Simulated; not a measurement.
# CoAg2O2, r2SCAN with spin-orbit coupling: a self-consistent calculation at fixed positions

Program: an electronic-structure code (development build), plane waves with its own PAW datasets. The cell is a known structure type with other elements put in, at an estimated volume. It was generated, and needn't be a real material.

## Input

Lengths are in Å, energies in eV and positions fractional. Keys for the starting density, mixing and convergence are left out.

```yaml
crystal:
  lattice:
    - [2.958413, 0.0, 0.0]
    - [-1.479207, 0.854021, 8.117653]
    - [1.479207, -2.562063, 0.0]
  atoms:
    - { symbol: Co, position: [0.0, 0.0, 0.0], spin: 3, spin_axis: [1.0, 0.0, 0.0] }
    - { symbol: Ag, position: [0.21395, 0.64185, 0.21395] }
    - { symbol: Ag, position: [0.78605, 0.35815, 0.78605] }
    - { symbol: O, position: [0.37589, 0.12767, 0.37589] }
    - { symbol: O, position: [0.62411, 0.87233, 0.62411] }
kpoints:
  mp_grid: { grid: [7, 3, 7], shift: [0.5, 0.0, 0.5] }
magnetization:
  noncollinear: true
  spin_orbit: true
scf:
  occupations: { method: fermi_dirac, width: 0.139 }
hamiltonian:
  pseudopotentials: { kind: paw_fr }
  xc: r2scan
basis:
  ecutwfc: 500
```

## Result

- Free energy: -21457.6937 eV per cell, -4291.5387 eV per atom (its zero depends on the PAW datasets)
- Energy extrapolated to zero smearing: -21457.6319 eV per cell
- Valence electrons: 67
- k-points at the start of the run: 74
- Spin: spinor wavefunctions
- Total spin moment of the cell: about (2.0, 0.0, 0.0) μB

Electrons near each atom are the smooth valence density's integral over a sphere (radii in Å: Co 1.39, Ag 1.40, O 0.95). The spheres may overlap, only waves up to 11 Å⁻¹ are summed, and the values aren't ionic charges. The spin moments are the program's own, under a smooth weight round each atom that overlaps its neighbours', so an atom can show some of a neighbour's spin and they needn't add up to the total.

| Atom | Electrons | Spin moment (x, y, z), μB |
|---|---|---|
| Co 1 | 17.08 | 1.92, 0.00, 0.00 |
| Ag 2 | 18.01 | 0.00, 0.00, 0.00 |
| Ag 3 | 18.01 | 0.00, 0.00, 0.00 |
| O 4 | 5.66 | 0.17, 0.00, 0.00 |
| O 5 | 5.66 | 0.17, 0.00, 0.00 |

Long-wave Fourier components of the smooth valence density, as its integral over the cell times exp(-iG·r), in electrons:

| h k l | d, Å | Re | Im |
|---|---|---|---|
| 0 1 0 | 8.118 | 1.73 | 0.00 |
| 0 2 0 | 4.059 | 7.54 | 0.00 |
| 0 3 0 | 2.706 | 26.4 | 0.00 |
| 0 0 1 | 2.548 | 10.7 | 0.00 |
| 1 0 0 | 2.548 | 10.7 | 0.00 |
| 1 -1 1 | 2.548 | 10.7 | 0.00 |
| 0 1 -1 | 2.507 | -8.28 | 0.00 |
| 1 0 1 | 2.507 | -8.27 | 0.00 |
| 1 -1 0 | 2.507 | -8.28 | 0.00 |
| 0 1 1 | 2.361 | 16.1 | 0.00 |
| 1 -2 1 | 2.361 | 16.1 | 0.00 |
| 1 1 0 | 2.361 | 16.1 | 0.00 |
| 0 2 -1 | 2.268 | 33.4 | 0.00 |
| 1 1 1 | 2.268 | 33.4 | 0.00 |

A later search on this cell and these settings reached a state 75 meV per atom lower, so the state above isn't the ground state.
